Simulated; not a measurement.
# Sb6O4Li2, r2SCAN: a self-consistent calculation at fixed positions

Program: an electronic-structure code (development build), plane waves with its own PAW datasets. The cell is a known structure type with other elements put in, at an estimated volume, with no exact symmetry. It was generated, and needn't be a real material.

## Input

Lengths are in Å, energies in eV and positions fractional. Keys for the starting density, mixing and convergence are left out.

```yaml
crystal:
  lattice:
    - [-0.01193011, 0.00888961, 6.44263713]
    - [6.77564576, 0.0026695, -0.01251683]
    - [3.39601033, 5.59243312, -3.21981394]
  atoms:
    - { symbol: Sb, position: [0.516479, 0.978182, 0.515769] }
    - { symbol: Sb, position: [0.005202, 0.964132, 0.500792] }
    - { symbol: Sb, position: [0.985191, 0.503877, 0.495456] }
    - { symbol: Sb, position: [0.516146, 0.493289, 0.499244] }
    - { symbol: O, position: [0.109441, 0.237726, 0.187962] }
    - { symbol: O, position: [0.907925, 0.76676, 0.818015] }
    - { symbol: O, position: [0.408275, 0.385112, 0.820308] }
    - { symbol: O, position: [0.590388, 0.57891, 0.185526] }
    - { symbol: Sb, position: [0.978883, 0.019987, 0.974431] }
    - { symbol: Sb, position: [0.519357, 0.98562, 0.99116] }
    - { symbol: Li, position: [0.2639, 0.497343, 0.006919] }
    - { symbol: Li, position: [0.763934, 0.491583, 0.01289] }
kpoints:
  mp_grid: { grid: [3, 3, 3], shift: [0.0, 0.5, 0.0] }
magnetization:
  spin_polarized: false
scf:
  occupations: { method: fermi_dirac }
  lower_state_search: "off"
hamiltonian:
  pseudopotentials: { kind: paw }
  xc: r2scan
basis:
  ecutwfc: 500
```

## Result

- Free energy: -41675.8774 eV per cell, -3472.9898 eV per atom (its zero depends on the PAW datasets)
- Energy extrapolated to zero smearing: -41675.8145 eV per cell
- Valence electrons: 120
- k-points at the start of the run: 14
- Spin: not polarised

Electrons near each atom are the smooth valence density's integral over a sphere (radii in Å: Sb 1.40, O 0.95, Li 1.40). The spheres may overlap, only waves up to 11 Å⁻¹ are summed, and the values aren't ionic charges.

| Atom | Electrons |
|---|---|
| Sb 1 | 12.84 |
| Sb 2 | 12.84 |
| Sb 3 | 12.87 |
| Sb 4 | 12.86 |
| O 5 | 5.51 |
| O 6 | 5.56 |
| O 7 | 5.53 |
| O 8 | 5.58 |
| Sb 9 | 12.85 |
| Sb 10 | 12.87 |
| Li 11 | 2.66 |
| Li 12 | 2.59 |

Long-wave Fourier components of the smooth valence density, as its integral over the cell times exp(-iG·r), in electrons:

| h k l | d, Å | Re | Im |
|---|---|---|---|
| 0 1 1 | 5.798 | 12.6 | 0.31 |
| 0 1 0 | 5.794 | 11.5 | 2.57 |
| 0 0 1 | 5.596 | -11.1 | 3.06 |
| 1 0 0 | 5.590 | -0.32 | 5.86 |
| 1 0 -1 | 5.577 | 0.35 | -0.54 |
| 1 -1 -1 | 4.678 | 0.17 | 7.92 |
| 1 1 0 | 4.660 | -1.61 | 1.64 |
| 1 -1 0 | 3.591 | 15.9 | 0.60 |
| 1 -1 -2 | 3.586 | -16.3 | -1.15 |
| 1 1 1 | 3.586 | -16.3 | 0.67 |
| 1 1 -1 | 3.576 | 15.5 | 0.76 |
| 0 2 1 | 3.388 | -26.2 | -6.15 |
| 0 1 2 | 3.269 | 16.1 | 5.85 |
| 0 1 -1 | 3.267 | 16.0 | -8.24 |

This state isn't known to be the ground state.
